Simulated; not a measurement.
# Ni2TiGa, r2SCAN: a self-consistent calculation at fixed positions

Program: an electronic-structure code (development build), plane waves with its own PAW datasets. The cell is strained, with displaced atoms. It was generated, and needn't be a real material.

## Input

Lengths are in Å, energies in eV and positions fractional. Keys for the starting density, mixing and convergence are left out.

```yaml
crystal:
  lattice:
    - [-0.033273, 2.799521, 2.836698]
    - [3.041224, -0.094122, 2.897547]
    - [3.049642, 2.868788, -0.10254]
  atoms:
    - { symbol: Ni, position: [0.262817, 0.20053, 0.243834] }
    - { symbol: Ni, position: [0.756448, 0.807468, 0.829758] }
    - { symbol: Ti, position: [0.546244, 0.406597, 0.503751] }
    - { symbol: Ga, position: [0.994407, 0.039398, 0.018892] }
kpoints:
  mp_grid: { grid: [5, 5, 5], shift: [0.0, 0.0, 0.0] }
magnetization:
  spin_polarized: false
scf:
  occupations: { method: fermi_dirac }
  lower_state_search: "off"
hamiltonian:
  pseudopotentials: { kind: paw }
  xc: r2scan
basis:
  ecutwfc: 500
```

## Result

- Free energy: -17986.0022 eV per cell, -4496.5005 eV per atom (its zero depends on the PAW datasets)
- Energy extrapolated to zero smearing: -17985.9602 eV per cell
- Valence electrons: 61
- k-points at the start of the run: 63
- Spin: not polarised

Electrons near each atom are the smooth valence density's integral over a sphere (radii in Å: Ni 1.38, Ti 1.40, Ga 1.40). The spheres may overlap, only waves up to 11 Å⁻¹ are summed, and the values aren't ionic charges.

| Atom | Electrons |
|---|---|
| Ni 1 | 18.11 |
| Ni 2 | 18.20 |
| Ti 3 | 11.30 |
| Ga 4 | 12.70 |

Long-wave Fourier components of the smooth valence density, as the integral over the cell of the density times exp(-iG·r), in electrons:

| h k l | d, Å | Re | Im |
|---|---|---|---|
| 0 0 1 | 3.479 | 9.24 | -2.78 |
| 0 1 0 | 3.466 | 12.4 | -7.18 |
| 1 0 0 | 3.365 | 1.51 | 2.65 |
| 1 1 1 | 3.316 | -13.6 | -0.31 |
| 0 1 1 | 3.062 | -7.06 | 6.46 |
| 1 1 0 | 2.915 | -9.94 | 2.41 |
| 1 0 1 | 2.878 | -9.28 | 4.52 |
| 1 0 -1 | 2.126 | 32.9 | 3.35 |
| 0 1 -1 | 2.108 | 32.6 | 6.41 |
| 1 -1 0 | 2.106 | 30.6 | -2.57 |
| 1 2 1 | 2.096 | 21.6 | -4.47 |
| 1 1 2 | 2.088 | 23.4 | -9.25 |
| 2 1 1 | 1.992 | 27.7 | -8.57 |
| 0 1 2 | 1.840 | -11.2 | 1.79 |

This state isn't known to be the ground state. Spin polarisation was switched off, and a magnetic state may lie much lower.
